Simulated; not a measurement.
# LuAl8Os4, r2SCAN: a self-consistent calculation at fixed positions

Program: an electronic-structure code (development build), plane waves with its own PAW datasets. The cell is a known structure type with other elements put in, then strained and with its atoms displaced. It was generated, and needn't be a real material.

## Input

Lengths are in Å, energies in eV and positions fractional. Keys for the starting density, mixing and convergence are left out.

```yaml
crystal:
  lattice:
    - [0.010397, -0.032488, 5.126323]
    - [4.477478, -4.459515, 2.600254]
    - [4.468791, 4.461225, -2.582269]
  atoms:
    - { symbol: Lu, position: [0.001307, 0.995446, 0.996389] }
    - { symbol: Al, position: [0.503154, 0.780218, 0.78539] }
    - { symbol: Al, position: [0.280119, 0.223241, 0.784993] }
    - { symbol: Al, position: [0.493113, 0.219089, 0.220031] }
    - { symbol: Al, position: [0.704863, 0.774527, 0.210627] }
    - { symbol: Al, position: [0.00067, 0.33483, 0.324312] }
    - { symbol: Al, position: [0.342291, 0.658911, 0.340561] }
    - { symbol: Al, position: [0.99556, 0.64954, 0.662986] }
    - { symbol: Al, position: [0.658634, 0.338613, 0.657816] }
    - { symbol: Os, position: [0.508484, 0.005399, 0.510896] }
    - { symbol: Os, position: [0.502469, 0.505116, 0.99291] }
    - { symbol: Os, position: [0.015388, 0.994843, 0.50628] }
    - { symbol: Os, position: [0.988705, 0.506417, 0.996807] }
kpoints:
  mp_grid: { grid: [4, 3, 3], shift: [0.5, 0.0, 0.5] }
magnetization:
  spin_polarized: false
scf:
  occupations: { method: fermi_dirac, width: 0.0188 }
  lower_state_search: "off"
hamiltonian:
  pseudopotentials: { kind: paw }
  xc: r2scan
basis:
  ecutwfc: 500
```

## Result

- Free energy: -64663.0850 eV per cell, -4974.0835 eV per atom (its zero depends on the PAW datasets)
- Energy extrapolated to zero smearing: -64663.0776 eV per cell
- Valence electrons: 113
- k-points at the start of the run: 18
- Spin: not polarised

Electrons near each atom are the smooth valence density's integral over a sphere (radii in Å: Lu 1.40, Al 1.40, Os 1.40). The spheres may overlap, only waves up to 11 Å⁻¹ are summed, and the values aren't ionic charges.

| Atom | Electrons |
|---|---|
| Lu 1 | 22.85 |
| Al 2 | 2.65 |
| Al 3 | 2.52 |
| Al 4 | 2.45 |
| Al 5 | 2.51 |
| Al 6 | 2.31 |
| Al 7 | 2.25 |
| Al 8 | 2.31 |
| Al 9 | 2.32 |
| Os 10 | 15.17 |
| Os 11 | 15.24 |
| Os 12 | 15.13 |
| Os 13 | 15.26 |

Long-wave Fourier components of the smooth valence density, as its integral over the cell times exp(-iG·r), in electrons:

| h k l | d, Å | Re | Im |
|---|---|---|---|
| 0 0 1 | 6.306 | 20.1 | 2.85 |
| 0 1 0 | 6.304 | 19.5 | 1.52 |
| 0 1 1 | 4.473 | -26.8 | 2.56 |
| 1 1 -1 | 4.465 | 18.5 | -1.29 |
| 1 1 0 | 4.455 | 18.3 | -0.51 |
| 0 1 -1 | 4.444 | -26.4 | 0.61 |
| 1 0 -1 | 4.440 | 18.7 | 1.51 |
| 1 0 0 | 4.416 | 18.2 | 0.32 |
| 1 2 0 | 3.165 | 17.7 | 2.37 |
| 1 2 -1 | 3.163 | 17.3 | 0.79 |
| 1 1 -2 | 3.159 | 17.5 | -1.99 |
| 1 0 -2 | 3.155 | 17.2 | -0.51 |
| 0 0 2 | 3.153 | 52.3 | -0.08 |
| 0 2 0 | 3.152 | 52.4 | -0.52 |

This state isn't known to be the ground state.
